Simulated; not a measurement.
# Cd2Au2S4Cs2, BLYP: a self-consistent calculation at fixed positions

Program: an electronic-structure code (development build), plane waves with its own PAW datasets. The cell is strained, with displaced atoms. It was generated, and needn't be a real material.

## Input

Lengths are in Å, energies in eV and positions fractional. Keys for the starting density, mixing and convergence are left out.

```yaml
crystal:
  lattice:
    - [6.557966, 0.004097, 0.003458]
    - [3.274609, -7.015173, 0.00372]
    - [-0.003171, 0.00171, -6.030667]
  atoms:
    - { symbol: Cd, position: [0.721319, 0.980878, 0.486038] }
    - { symbol: Cd, position: [0.19354, 0.98942, 0.523579] }
    - { symbol: Au, position: [0.502504, 0.008535, 0.024219] }
    - { symbol: Au, position: [0.017725, 0.981694, 0.997865] }
    - { symbol: S, position: [0.606986, 0.782782, 0.704009] }
    - { symbol: S, position: [0.835793, 0.228272, 0.709991] }
    - { symbol: S, position: [0.387681, 0.235327, 0.299417] }
    - { symbol: S, position: [0.105852, 0.760228, 0.319964] }
    - { symbol: Cs, position: [0.213094, 0.499822, 0.787107] }
    - { symbol: Cs, position: [0.699415, 0.521868, 0.186448] }
kpoints:
  mp_grid: { grid: [3, 3, 3], shift: [0.5, 0.5, 0.0] }
magnetization:
  spin_polarized: false
scf:
  occupations: { method: fermi_dirac }
  lower_state_search: "off"
hamiltonian:
  pseudopotentials: { kind: paw }
  xc: blyp
total_charge: 1
basis:
  ecutwfc: 420
```

## Result

- Free energy: -57911.6506 eV per cell, -5791.1651 eV per atom (its zero depends on the PAW datasets)
- Energy extrapolated to zero smearing: -57911.5451 eV per cell
- Valence electrons: 119
- k-points at the start of the run: 14
- Spin: not polarised

Electrons near each atom are the smooth valence density's integral over a sphere (radii in Å: Cd 1.40, Au 1.40, S 1.32, Cs 1.40). The spheres may overlap, only waves up to 11 Å⁻¹ are summed, and the values aren't ionic charges.

| Atom | Electrons |
|---|---|
| Cd 1 | 18.83 |
| Cd 2 | 18.70 |
| Au 3 | 17.80 |
| Au 4 | 17.71 |
| S 5 | 5.30 |
| S 6 | 5.21 |
| S 7 | 5.30 |
| S 8 | 5.31 |
| Cs 9 | 6.67 |
| Cs 10 | 6.67 |

Long-wave Fourier components of the smooth valence density, as its integral over the cell times exp(-iG·r), in electrons:

| h k l | d, Å | Re | Im |
|---|---|---|---|
| 0 1 0 | 7.017 | 59.2 | 5.38 |
| 0 0 1 | 6.031 | -4.34 | -0.54 |
| 1 0 0 | 5.944 | 1.14 | 0.16 |
| 1 1 0 | 5.939 | 2.21 | 3.93 |
| 0 1 -1 | 4.575 | -6.78 | -1.84 |
| 0 1 1 | 4.572 | -5.89 | -3.14 |
| 1 0 -1 | 4.235 | -5.15 | -6.34 |
| 1 1 -1 | 4.234 | -5.59 | -4.30 |
| 1 0 1 | 4.232 | -0.71 | 3.82 |
| 1 1 1 | 4.229 | 2.07 | 1.26 |
| 1 -1 0 | 3.811 | 2.86 | -3.15 |
| 1 2 0 | 3.806 | 2.25 | 2.63 |
| 0 2 0 | 3.509 | 49.7 | 6.28 |
| 2 1 0 | 3.279 | 19.9 | -13.5 |

This state isn't known to be the ground state.
